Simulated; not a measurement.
# IrCr2S4, PBE: a self-consistent calculation at fixed positions

Program: an electronic-structure code (development build), plane waves with its own PAW datasets. The cell is a known structure type with other elements put in, then strained and with its atoms displaced. It was generated, and needn't be a real material.

## Input

Lengths are in Å, energies in eV and positions fractional. Keys for the starting density, mixing and convergence are left out.

```yaml
crystal:
  lattice:
    - [0.020676, 3.423715, 0.05892]
    - [5.714365, 0.035911, 0.101115]
    - [-2.843452, 1.598575, -5.48024]
  atoms:
    - { symbol: Ir, position: [0.523846, 0.462898, 0.968925] }
    - { symbol: Cr, position: [0.339343, 0.757592, 0.506095] }
    - { symbol: Cr, position: [0.79132, 0.226198, 0.479595] }
    - { symbol: S, position: [0.869154, 0.469011, 0.252769] }
    - { symbol: S, position: [0.124239, 0.513725, 0.730094] }
    - { symbol: S, position: [0.388065, 0.957917, 0.244992] }
    - { symbol: S, position: [0.632146, 0.05903, 0.763788] }
kpoints:
  mp_grid: { grid: [6, 4, 4], shift: [0.0, 0.0, 0.5] }
magnetization:
  spin_polarized: false
scf:
  occupations: { method: fermi_dirac }
  lower_state_search: "off"
hamiltonian:
  pseudopotentials: { kind: paw }
  xc: pbe
basis:
  ecutwfc: 420
```

## Result

- Free energy: -22300.2942 eV per cell, -3185.7563 eV per atom (its zero depends on the PAW datasets)
- Energy extrapolated to zero smearing: -22300.1469 eV per cell
- Valence electrons: 69
- k-points at the start of the run: 48
- Spin: not polarised

Electrons near each atom are the smooth valence density's integral over a sphere (radii in Å: Ir 1.40, Cr 1.40, S 1.32). The spheres may overlap, only waves up to 11 Å⁻¹ are summed, and the values aren't ionic charges.

| Atom | Electrons |
|---|---|
| Ir 1 | 16.55 |
| Cr 2 | 13.73 |
| Cr 3 | 13.86 |
| S 4 | 5.65 |
| S 5 | 5.69 |
| S 6 | 5.51 |
| S 7 | 5.94 |

Long-wave Fourier components of the smooth valence density, as its integral over the cell times exp(-iG·r), in electrons:

| h k l | d, Å | Re | Im |
|---|---|---|---|
| 0 0 1 | 5.456 | -10.4 | 1.62 |
| 0 1 -1 | 5.097 | -14.6 | -0.44 |
| 0 1 0 | 5.028 | -11.3 | -4.01 |
| 1 0 0 | 3.298 | -13.6 | 3.21 |
| 1 0 1 | 3.233 | -6.69 | -1.45 |
| 0 1 -2 | 3.092 | -11.5 | 1.36 |
| 0 1 1 | 3.045 | -11.0 | -4.73 |
| 1 1 0 | 2.951 | 21.2 | -5.53 |
| 1 -1 1 | 2.920 | 21.0 | -9.25 |
| 0 2 -1 | 2.857 | 22.9 | 3.73 |
| 0 0 2 | 2.728 | 17.0 | 4.85 |
| 1 1 -1 | 2.639 | 0.03 | 5.56 |
| 1 -1 0 | 2.597 | -13.7 | 4.47 |
| 1 1 1 | 2.555 | -13.1 | 7.40 |

This state isn't known to be the ground state.
